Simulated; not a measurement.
# F6SnCu, PBE with spin-orbit coupling: a self-consistent calculation at fixed positions

Program: an electronic-structure code (development build), plane waves with its own PAW datasets. The cell is strained, with displaced atoms. It was generated, and needn't be a real material.

## Input

Lengths are in Å, energies in eV and positions fractional. Keys for the starting density, mixing and convergence are left out.

```yaml
crystal:
  lattice:
    - [2.965945, 1.499717, 4.23602]
    - [-2.192845, 4.507898, -0.01143]
    - [-2.449331, 1.457224, 4.242562]
  atoms:
    - { symbol: F, position: [0.734025, 0.255781, 0.140881] }
    - { symbol: F, position: [0.204192, 0.7256, 0.879346] }
    - { symbol: F, position: [0.741913, 0.59701, 0.515137] }
    - { symbol: F, position: [0.273322, 0.392842, 0.464289] }
    - { symbol: Sn, position: [0.509099, 0.537594, 0.991185] }
    - { symbol: Cu, position: [0.018528, 0.993229, 0.983657] }
    - { symbol: F, position: [0.275368, 0.157213, 0.102458] }
    - { symbol: F, position: [0.745975, 0.831779, 0.882613] }
kpoints:
  mp_grid: { grid: [4, 4, 5], shift: [0.0, 0.0, 0.5] }
magnetization:
  noncollinear: true
  spin_orbit: true
scf:
  occupations: { method: methfessel_paxton, width: 0.0193 }
hamiltonian:
  pseudopotentials: { kind: paw_fr }
  xc: pbe
total_charge: -1
basis:
  ecutwfc: 420
```

## Result

- Free energy: -17493.4776 eV per cell, -2186.6847 eV per atom (its zero depends on the PAW datasets)
- Energy extrapolated to zero smearing: -17493.4776 eV per cell
- Valence electrons: 76
- k-points at the start of the run: 42
- Spin: spinor wavefunctions, with every site's spin moment under 0.01 μB

Electrons near each atom are the smooth valence density's integral over a sphere (radii in Å: F 0.96, Sn 1.40, Cu 1.40). The spheres may overlap, only waves up to 11 Å⁻¹ are summed, and the values aren't ionic charges.

| Atom | Electrons |
|---|---|
| F 1 | 6.78 |
| F 2 | 6.79 |
| F 3 | 6.75 |
| F 4 | 6.81 |
| Sn 5 | 14.00 |
| Cu 6 | 19.06 |
| F 7 | 6.78 |
| F 8 | 7.00 |

Long-wave Fourier components of the smooth valence density, as its integral over the cell times exp(-iG·r), in electrons:

| h k l | d, Å | Re | Im |
|---|---|---|---|
| 1 0 0 | 4.583 | 4.92 | -1.00 |
| 0 1 0 | 4.278 | 1.86 | 2.80 |
| 1 0 1 | 4.244 | 6.64 | 1.21 |
| 0 1 1 | 4.126 | 3.39 | 4.77 |
| 0 0 1 | 3.853 | 30.9 | 1.24 |
| 1 1 1 | 3.670 | 27.1 | -0.28 |
| 1 -1 0 | 3.654 | 30.3 | -4.14 |
| 1 1 0 | 2.778 | 16.4 | -0.26 |
| 1 -1 -1 | 2.687 | 16.0 | -4.44 |
| 2 0 1 | 2.683 | 19.6 | -3.75 |
| 1 -1 1 | 2.617 | 10.6 | 0.38 |
| 1 1 2 | 2.551 | 4.30 | -1.06 |
| 0 2 1 | 2.504 | 4.13 | -1.76 |
| 1 0 -1 | 2.394 | 7.82 | -4.54 |

This state isn't known to be the ground state.
